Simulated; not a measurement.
# LaSnNi, a composed functional: a self-consistent calculation at fixed positions

Program: an electronic-structure code (development build), plane waves with its own PAW datasets. The cell is a known structure type with other elements put in, at an estimated volume. It was generated, and needn't be a real material.

## Input

Lengths are in Å, energies in eV and positions fractional. Keys for the starting density, mixing and convergence are left out.

```yaml
crystal:
  lattice:
    - [0.0, 3.23714, 3.23714]
    - [3.23714, 0.0, 3.23714]
    - [3.23714, 3.23714, 0.0]
  atoms:
    - { symbol: La, position: [0.25, 0.25, 0.25] }
    - { symbol: Sn, position: [0.0, 0.0, 0.0] }
    - { symbol: Ni, position: [0.5, 0.5, 0.5] }
kpoints:
  mp_grid: { grid: [3, 3, 3], shift: [0, 0, 0] }
magnetization:
  spin_polarized: false
scf:
  occupations: { method: fermi_dirac }
hamiltonian:
  pseudopotentials: { kind: paw }
  xc: { exchange: pbe, correlation: pbe, exx: { coeff: 0.442 } }
basis:
  ecutwfc: 420
```

## Result

The hybrid ran on the mesh above. Its free energy and density were then corrected to a 5×5×5 mesh, by adding the change that a PBE run showed between the two meshes.

- Free energy: -18120.5293 eV per cell, -6040.1764 eV per atom (its zero depends on the PAW datasets)
- Valence electrons: 43
- k-points at the start of the run: 4
- Spin: not polarised

Electrons near each atom are the smooth valence density's integral over a sphere (radii in Å: La 1.40, Sn 1.40, Ni 1.38). The spheres may overlap, only waves up to 11 Å⁻¹ are summed, and the values aren't ionic charges.

| Atom | Electrons |
|---|---|
| La 1 | 8.54 |
| Sn 2 | 12.55 |
| Ni 3 | 17.53 |

Long-wave Fourier components of the smooth valence density, as the integral over the cell of the density times exp(-iG·r), in electrons:

| h k l | d, Å | Re | Im |
|---|---|---|---|
| 0 0 1 | 3.738 | -5.40 | -5.44 |
| 0 1 0 | 3.738 | -5.40 | -5.44 |
| 1 0 0 | 3.738 | -5.40 | -5.44 |
| 1 1 1 | 3.738 | -5.40 | 5.44 |
| 0 1 1 | 3.237 | 18.4 | 0.00 |
| 1 0 1 | 3.237 | 18.4 | 0.00 |
| 1 1 0 | 3.237 | 18.4 | 0.00 |
| 0 1 -1 | 2.289 | 20.1 | 0.00 |
| 1 0 -1 | 2.289 | 20.1 | 0.00 |
| 1 1 2 | 2.289 | 20.1 | 0.00 |
| 1 2 1 | 2.289 | 20.1 | 0.00 |
| 1 -1 0 | 2.289 | 20.1 | 0.00 |
| 2 1 1 | 2.289 | 20.1 | 0.00 |
| 0 1 2 | 1.952 | -5.37 | 1.20 |

This state isn't known to be the ground state. Spin polarisation was switched off, and a magnetic state may lie much lower.
